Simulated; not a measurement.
# Cs2InAgCl6, a composed functional: a self-consistent calculation at fixed positions

Program: an electronic-structure code (development build), plane waves with its own PAW datasets. The cell matches entry 1546186 of the Crystallography Open Database, at 1.048 times its volume per atom.

## Input

Lengths are in Å, energies in eV and positions fractional. Keys for the starting density, mixing and convergence are left out.

```yaml
crystal:
  lattice:
    - [0.0, 5.316643, 5.316643]
    - [5.316643, 0.0, 5.316643]
    - [5.316643, 5.316643, 0.0]
  atoms:
    - { symbol: Cs, position: [0.25, 0.25, 0.25] }
    - { symbol: Cs, position: [0.75, 0.75, 0.75] }
    - { symbol: In, position: [0.0, 0.0, 0.0] }
    - { symbol: Ag, position: [0.5, 0.5, 0.5] }
    - { symbol: Cl, position: [0.76021, 0.23979, 0.23979] }
    - { symbol: Cl, position: [0.23979, 0.76021, 0.23979] }
    - { symbol: Cl, position: [0.23979, 0.76021, 0.76021] }
    - { symbol: Cl, position: [0.76021, 0.23979, 0.76021] }
    - { symbol: Cl, position: [0.23979, 0.23979, 0.76021] }
    - { symbol: Cl, position: [0.76021, 0.76021, 0.23979] }
kpoints:
  mp_grid: { grid: [3, 3, 3], shift: [0.0, 0.0, 0.0] }
magnetization:
  spin_polarized: false
scf:
  occupations: { method: fermi_dirac }
  lower_state_search: "off"
hamiltonian:
  pseudopotentials: { kind: paw }
  xc: { exchange: { rpw86: 0.49, b88: 0.51 }, correlation: lyp }
basis:
  ecutwfc: 420
```

## Result

- Free energy: -31213.4934 eV per cell, -3121.3493 eV per atom (its zero depends on the PAW datasets)
- Energy extrapolated to zero smearing: -31213.4927 eV per cell
- Valence electrons: 92
- k-points at the start of the run: 4
- Spin: not polarised

Electrons near each atom are the smooth valence density's integral over a sphere (radii in Å: Cs 1.40, In 1.40, Ag 1.40, Cl 1.28). The spheres may overlap, only waves up to 11 Å⁻¹ are summed, and the values aren't ionic charges.

| Atom | Electrons |
|---|---|
| Cs 1 | 6.66 |
| Cs 2 | 6.66 |
| In 3 | 11.35 |
| Ag 4 | 17.82 |
| Cl 5 | 6.22 |
| Cl 6 | 6.22 |
| Cl 7 | 6.22 |
| Cl 8 | 6.22 |
| Cl 9 | 6.22 |
| Cl 10 | 6.22 |

Long-wave Fourier components of the smooth valence density, as its integral over the cell times exp(-iG·r), in electrons:

| h k l | d, Å | Re | Im |
|---|---|---|---|
| 0 0 1 | 6.139 | -3.70 | 0.00 |
| 0 1 0 | 6.139 | -3.70 | 0.00 |
| 1 0 0 | 6.139 | -3.70 | 0.00 |
| 1 1 1 | 6.139 | -3.70 | 0.00 |
| 0 1 1 | 5.317 | 26.1 | 0.00 |
| 1 0 1 | 5.317 | 26.1 | 0.00 |
| 1 1 0 | 5.317 | 26.1 | 0.00 |
| 0 1 -1 | 3.759 | 22.7 | 0.00 |
| 1 0 -1 | 3.759 | 22.7 | 0.00 |
| 1 1 2 | 3.759 | 22.7 | 0.00 |
| 1 2 1 | 3.759 | 22.7 | 0.00 |
| 1 -1 0 | 3.759 | 22.7 | 0.00 |
| 2 1 1 | 3.759 | 22.7 | 0.00 |
| 1 1 -1 | 3.206 | -5.85 | 0.00 |

This state isn't known to be the ground state.
